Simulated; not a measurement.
# F2O4Br2Rb2, a composed functional: a self-consistent calculation at fixed positions

Program: an electronic-structure code (development build), plane waves with its own PAW datasets. The cell is a known structure type with other elements put in, then strained and with its atoms displaced. It was generated, and needn't be a real material.

## Input

Lengths are in Å, energies in eV and positions fractional. Keys for the starting density, mixing and convergence are left out.

```yaml
crystal:
  lattice:
    - [7.396556, -0.069839, 0.048579]
    - [-0.057375, 6.040462, 0.049186]
    - [-1.421463, 0.052476, 4.744157]
  atoms:
    - { symbol: F, position: [0.88613, 0.265713, 0.782628] }
    - { symbol: F, position: [0.118231, 0.770085, 0.229348] }
    - { symbol: O, position: [0.693913, 0.03553, 0.357344] }
    - { symbol: O, position: [0.30867, 0.536969, 0.679765] }
    - { symbol: O, position: [0.296881, 0.972626, 0.652563] }
    - { symbol: O, position: [0.701813, 0.460128, 0.342527] }
    - { symbol: Br, position: [0.817923, 0.242878, 0.404635] }
    - { symbol: Br, position: [0.17273, 0.751115, 0.589585] }
    - { symbol: Rb, position: [0.281801, 0.24813, 0.167059] }
    - { symbol: Rb, position: [0.724701, 0.741144, 0.841477] }
kpoints:
  mp_grid: { grid: [3, 3, 4], shift: [0.5, 0.5, 0.0] }
magnetization:
  spin_polarized: false
scf:
  occupations: { method: fermi_dirac }
  lower_state_search: "off"
hamiltonian:
  pseudopotentials: { kind: paw }
  xc: { exchange: rpbe, correlation: pbe }
basis:
  ecutwfc: 420
```

## Result

- Free energy: -16013.1627 eV per cell, -1601.3163 eV per atom (its zero depends on the PAW datasets)
- Energy extrapolated to zero smearing: -16013.0874 eV per cell
- Valence electrons: 70
- k-points at the start of the run: 19
- Spin: not polarised

Electrons near each atom are the smooth valence density's integral over a sphere (radii in Å: F 0.96, O 0.95, Br 1.40, Rb 1.40). The spheres may overlap, only waves up to 11 Å⁻¹ are summed, and the values aren't ionic charges.

| Atom | Electrons |
|---|---|
| F 1 | 6.76 |
| F 2 | 6.81 |
| O 3 | 5.93 |
| O 4 | 5.77 |
| O 5 | 5.82 |
| O 6 | 5.88 |
| Br 7 | 9.01 |
| Br 8 | 8.59 |
| Rb 9 | 7.46 |
| Rb 10 | 7.46 |

Long-wave Fourier components of the smooth valence density, as its integral over the cell times exp(-iG·r), in electrons:

| h k l | d, Å | Re | Im |
|---|---|---|---|
| 1 0 0 | 7.099 | 4.93 | 0.08 |
| 0 1 0 | 6.039 | 0.22 | -0.46 |
| 0 0 1 | 4.753 | -10.5 | 0.24 |
| 1 -1 0 | 4.631 | -8.24 | -1.87 |
| 1 0 -1 | 4.589 | -1.69 | -0.46 |
| 1 1 0 | 4.569 | 8.89 | -1.07 |
| 0 1 1 | 3.765 | -6.47 | -1.72 |
| 0 1 -1 | 3.705 | 3.44 | 1.93 |
| 1 -1 -1 | 3.698 | 21.8 | 0.72 |
| 1 1 -1 | 3.611 | -20.1 | 0.19 |
| 2 0 0 | 3.549 | -27.6 | 0.20 |
| 1 0 1 | 3.519 | 4.31 | -0.16 |
| 2 0 -1 | 3.326 | 22.1 | 1.07 |
| 2 -1 0 | 3.078 | -16.1 | -2.03 |

This state isn't known to be the ground state.
